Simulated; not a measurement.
# SnCoS4Cu2, r2SCAN: a self-consistent calculation at fixed positions

Program: an electronic-structure code (development build), plane waves with its own PAW datasets. The cell is strained, with displaced atoms. It was generated, and needn't be a real material.

## Input

Lengths are in Å, energies in eV and positions fractional. Keys for the starting density, mixing and convergence are left out.

```yaml
crystal:
  lattice:
    - [0.017342, 5.29068, -0.014384]
    - [5.244618, 0.017342, 0.008596]
    - [2.622386, 2.668392, -5.302506]
  atoms:
    - { symbol: Sn, position: [0.50639, 0.516001, 0.01363] }
    - { symbol: Co, position: [0.006897, 0.037655, 0.954214] }
    - { symbol: S, position: [0.378551, 0.367918, 0.715248] }
    - { symbol: S, position: [0.579422, 0.091754, 0.2763] }
    - { symbol: S, position: [0.811441, 0.882406, 0.764203] }
    - { symbol: S, position: [0.140299, 0.63708, 0.297602] }
    - { symbol: Cu, position: [0.784187, 0.245169, 0.477566] }
    - { symbol: Cu, position: [0.194149, 0.694487, 0.5341] }
kpoints:
  mp_grid: { grid: [4, 4, 4], shift: [0.0, 0.5, 0.5] }
magnetization:
  spin_polarized: false
scf:
  occupations: { method: cold, width: 0.052 }
  lower_state_search: "off"
hamiltonian:
  pseudopotentials: { kind: paw }
  xc: r2scan
basis:
  ecutwfc: 500
```

## Result

- Free energy: -28054.2392 eV per cell, -3506.7799 eV per atom (its zero depends on the PAW datasets)
- Energy extrapolated to zero smearing: -28054.2385 eV per cell
- Valence electrons: 93
- k-points at the start of the run: 32
- Spin: not polarised

Electrons near each atom are the smooth valence density's integral over a sphere (radii in Å: Sn 1.40, Co 1.39, S 1.32, Cu 1.40). The spheres may overlap, only waves up to 11 Å⁻¹ are summed, and the values aren't ionic charges.

| Atom | Electrons |
|---|---|
| Sn 1 | 12.71 |
| Co 2 | 16.56 |
| S 3 | 5.57 |
| S 4 | 5.45 |
| S 5 | 5.90 |
| S 6 | 6.11 |
| Cu 7 | 18.86 |
| Cu 8 | 19.49 |

Long-wave Fourier components of the smooth valence density, as the integral over the cell of the density times exp(-iG·r), in electrons:

| h k l | d, Å | Re | Im |
|---|---|---|---|
| 0 0 1 | 5.300 | -10.8 | 4.70 |
| 1 0 1 | 4.744 | -1.42 | 6.12 |
| 1 0 0 | 4.723 | 10.9 | 0.17 |
| 0 1 0 | 4.707 | -0.43 | -2.79 |
| 0 1 1 | 4.694 | 5.85 | 2.50 |
| 1 1 1 | 3.737 | -7.09 | -11.0 |
| 1 -1 0 | 3.712 | -8.53 | 8.11 |
| 1 1 2 | 3.056 | 48.9 | -3.17 |
| 1 1 0 | 3.052 | 44.0 | 12.4 |
| 1 -1 1 | 3.049 | 48.1 | 11.6 |
| 1 -1 -1 | 3.032 | 50.5 | -12.5 |
| 1 0 2 | 2.946 | 1.96 | 8.96 |
| 0 1 -1 | 2.935 | 12.3 | -3.44 |
| 1 0 -1 | 2.931 | -7.16 | -4.60 |

This state isn't known to be the ground state. Spin polarisation was switched off, and a magnetic state may lie much lower.
